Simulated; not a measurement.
# C4Hf4Ti2O2Br2, PBE: a self-consistent calculation at fixed positions

Program: an electronic-structure code (development build), plane waves with its own PAW datasets. The cell is a stack of two films. It was generated, and needn't be a real material.

## Input

Lengths are in Å, energies in eV and positions fractional. Keys for the starting density, mixing and convergence are left out.

```yaml
crystal:
  lattice:
    - [3.583407, 0.009662, -0.059724]
    - [0.009253, 3.4246, 0.000545]
    - [-0.315933, 0.003011, 19.280225]
  atoms:
    - { symbol: C, position: [0.875186, 0.123703, 0.061701] }
    - { symbol: C, position: [0.355839, 0.650624, 0.170997] }
    - { symbol: C, position: [0.851514, 0.14231, 0.283164] }
    - { symbol: C, position: [0.365022, 0.630403, 0.393469] }
    - { symbol: Hf, position: [0.358066, 0.685068, 0.049594] }
    - { symbol: Hf, position: [0.826855, 0.105757, 0.166115] }
    - { symbol: Hf, position: [0.342938, 0.598075, 0.284665] }
    - { symbol: Hf, position: [0.865823, 0.125869, 0.389018] }
    - { symbol: Ti, position: [0.466825, 0.946726, 0.786914] }
    - { symbol: Ti, position: [0.048903, 0.509241, 0.674616] }
    - { symbol: O, position: [0.510826, 0.495724, 0.698828] }
    - { symbol: O, position: [0.000976, 0.967266, 0.750657] }
    - { symbol: Br, position: [0.520471, 0.46233, 0.895321] }
    - { symbol: Br, position: [0.010664, 0.982705, 0.563544] }
kpoints:
  mp_grid: { grid: [5, 5, 1], shift: [0.0, 0.0, 0.5] }
magnetization:
  spin_polarized: false
scf:
  occupations: { method: fermi_dirac }
  lower_state_search: "off"
hamiltonian:
  pseudopotentials: { kind: paw }
  xc: pbe
basis:
  ecutwfc: 420
```

## Result

- Free energy: -75598.5054 eV per cell, -5399.8932 eV per atom (its zero depends on the PAW datasets)
- Energy extrapolated to zero smearing: -75598.4086 eV per cell
- Valence electrons: 170
- k-points at the start of the run: 13
- Spin: not polarised

Electrons near each atom are the smooth valence density's integral over a sphere (radii in Å: C 1.06, Hf 1.40, Ti 1.40, O 0.95, Br 1.40). The spheres may overlap, only waves up to 11 Å⁻¹ are summed, and the values aren't ionic charges.

| Atom | Electrons |
|---|---|
| C 1 | 3.79 |
| C 2 | 3.79 |
| C 3 | 3.93 |
| C 4 | 3.70 |
| Hf 5 | 23.87 |
| Hf 6 | 24.26 |
| Hf 7 | 24.25 |
| Hf 8 | 24.10 |
| Ti 9 | 11.33 |
| Ti 10 | 11.68 |
| O 11 | 5.82 |
| O 12 | 5.78 |
| Br 13 | 6.10 |
| Br 14 | 6.06 |

Long-wave Fourier components of the smooth valence density, as its integral over the cell times exp(-iG·r), in electrons:

| h k l | d, Å | Re | Im |
|---|---|---|---|
| 0 0 1 | 19.272 | 8.32 | -42.5 |
| 0 0 2 | 9.636 | -33.2 | -7.72 |
| 0 0 3 | 6.424 | 21.6 | -31.8 |
| 0 0 4 | 4.818 | -7.70 | -8.56 |
| 0 0 5 | 3.854 | 6.59 | -0.87 |
| 1 0 0 | 3.582 | -1.09 | -3.34 |
| 1 0 -1 | 3.543 | -28.9 | -6.75 |
| 1 0 1 | 3.501 | -15.2 | -12.7 |
| 0 1 0 | 3.425 | 5.02 | 6.79 |
| 1 0 -2 | 3.394 | 3.42 | 5.69 |
| 0 1 1 | 3.372 | -8.88 | 11.6 |
| 0 1 -1 | 3.372 | 2.60 | 20.0 |
| 1 0 2 | 3.322 | -0.94 | -6.82 |
| 0 1 2 | 3.227 | 9.58 | 7.54 |

This state isn't known to be the ground state.
